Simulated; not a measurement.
# BLaRh3, r2SCAN: a self-consistent calculation at fixed positions

Program: an electronic-structure code (development build), plane waves with its own PAW datasets. The cell is a known structure type with other elements put in, at an estimated volume. It was generated, and needn't be a real material.

## Input

Lengths are in Å, energies in eV and positions fractional. Keys for the starting density, mixing and convergence are left out.

```yaml
crystal:
  lattice:
    - [4.276459, 0.0, 0.0]
    - [0.0, 4.276459, 0.0]
    - [0.0, 0.0, 4.276459]
  atoms:
    - { symbol: B, position: [0.5, 0.5, 0.5] }
    - { symbol: La, position: [0.0, 0.0, 0.0] }
    - { symbol: Rh, position: [0.0, 0.5, 0.5] }
    - { symbol: Rh, position: [0.5, 0.0, 0.5] }
    - { symbol: Rh, position: [0.5, 0.5, 0.0] }
kpoints:
  mp_grid: { grid: [4, 4, 4], shift: [0.5, 0.5, 0.5] }
magnetization:
  spin_polarized: false
scf:
  occupations: { method: cold, width: 0.163 }
  lower_state_search: "off"
hamiltonian:
  pseudopotentials: { kind: paw }
  xc: r2scan
basis:
  ecutwfc: 500
```

## Result

- Free energy: -25670.7319 eV per cell, -5134.1464 eV per atom (its zero depends on the PAW datasets)
- Energy extrapolated to zero smearing: -25670.7281 eV per cell
- Valence electrons: 65
- k-points at the start of the run: 4
- Spin: not polarised

Electrons near each atom are the smooth valence density's integral over a sphere (radii in Å: B 1.15, La 1.40, Rh 1.40). The spheres may overlap, only waves up to 11 Å⁻¹ are summed, and the values aren't ionic charges.

| Atom | Electrons |
|---|---|
| B 1 | 3.21 |
| La 2 | 8.35 |
| Rh 3 | 16.43 |
| Rh 4 | 16.43 |
| Rh 5 | 16.43 |

Long-wave Fourier components of the smooth valence density, as its integral over the cell times exp(-iG·r), in electrons:

| h k l | d, Å | Re | Im |
|---|---|---|---|
| 0 0 1 | 4.277 | -8.99 | 0.00 |
| 0 1 0 | 4.277 | -8.99 | 0.00 |
| 1 0 0 | 4.277 | -8.99 | 0.00 |
| 0 1 1 | 3.024 | -5.44 | 0.00 |
| 0 1 -1 | 3.024 | -5.44 | 0.00 |
| 1 0 1 | 3.024 | -5.44 | 0.00 |
| 1 0 -1 | 3.024 | -5.44 | 0.00 |
| 1 1 0 | 3.024 | -5.44 | 0.00 |
| 1 -1 0 | 3.024 | -5.44 | 0.00 |
| 1 1 1 | 2.469 | 28.3 | 0.00 |
| 1 1 -1 | 2.469 | 28.3 | 0.00 |
| 1 -1 1 | 2.469 | 28.3 | 0.00 |
| 1 -1 -1 | 2.469 | 28.3 | 0.00 |
| 0 0 2 | 2.138 | 24.4 | 0.00 |

This state isn't known to be the ground state.
